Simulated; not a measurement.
# F, PBE: a self-consistent calculation at fixed positions

Program: an electronic-structure code (development build), plane waves with its own PAW datasets. The system is an isolated atom, molecule or cluster in a periodic box.

## Input

Lengths are in Å, energies in eV and positions fractional. Keys for the starting density, mixing and convergence are left out.

```yaml
crystal:
  lattice:
    - [10.11532, 0.0, 0.0]
    - [0.0, 10.391193, 0.0]
    - [0.0, 0.0, 10.746643]
  atoms:
    - { symbol: F, position: [0.886706, 0.70199, 0.37678] }
kpoints:
  mp_grid: { grid: [1, 1, 1], shift: [0.0, 0.0, 0.0] }
magnetization:
  spin_polarized: false
scf:
  occupations: { method: fermi_dirac }
  lower_state_search: "off"
hamiltonian:
  pseudopotentials: { kind: paw }
  xc: pbe
basis:
  ecutwfc: 420
```

## Result

- Free energy: -804.0298 eV per cell, -804.0298 eV per atom (its zero depends on the PAW datasets)
- Energy extrapolated to zero smearing: -803.8947 eV per cell
- Valence electrons: 7
- k-points at the start of the run: 1
- Spin: not polarised

Electrons near each atom are the smooth valence density's integral over a sphere (radii in Å: F 0.96). The spheres may overlap, only waves up to 11 Å⁻¹ are summed, and the values aren't ionic charges.

| Atom | Electrons |
|---|---|
| F 1 | 6.24 |

Long-wave Fourier components of the smooth valence density, as its integral over the cell times exp(-iG·r), in electrons:

| h k l | d, Å | Re | Im |
|---|---|---|---|
| 0 0 1 | 10.747 | -4.88 | -4.78 |
| 0 1 0 | 10.391 | -2.03 | 6.51 |
| 1 0 0 | 10.115 | 5.16 | 4.45 |
| 0 1 1 | 7.470 | 5.86 | -3.16 |
| 0 1 -1 | 7.470 | -3.03 | -5.93 |
| 1 0 1 | 7.366 | -0.56 | -6.63 |
| 1 0 -1 | 7.366 | -6.64 | 0.41 |
| 1 1 0 | 7.248 | -5.64 | 3.51 |
| 1 -1 0 | 7.248 | 2.65 | -6.09 |
| 1 1 1 | 6.009 | 6.33 | 1.40 |
| 1 1 -1 | 6.009 | 1.54 | -6.30 |
| 1 -1 1 | 6.009 | -6.01 | 2.44 |
| 1 -1 -1 | 6.009 | 2.31 | 6.06 |
| 0 0 2 | 5.373 | 0.14 | 6.36 |

This state isn't known to be the ground state.
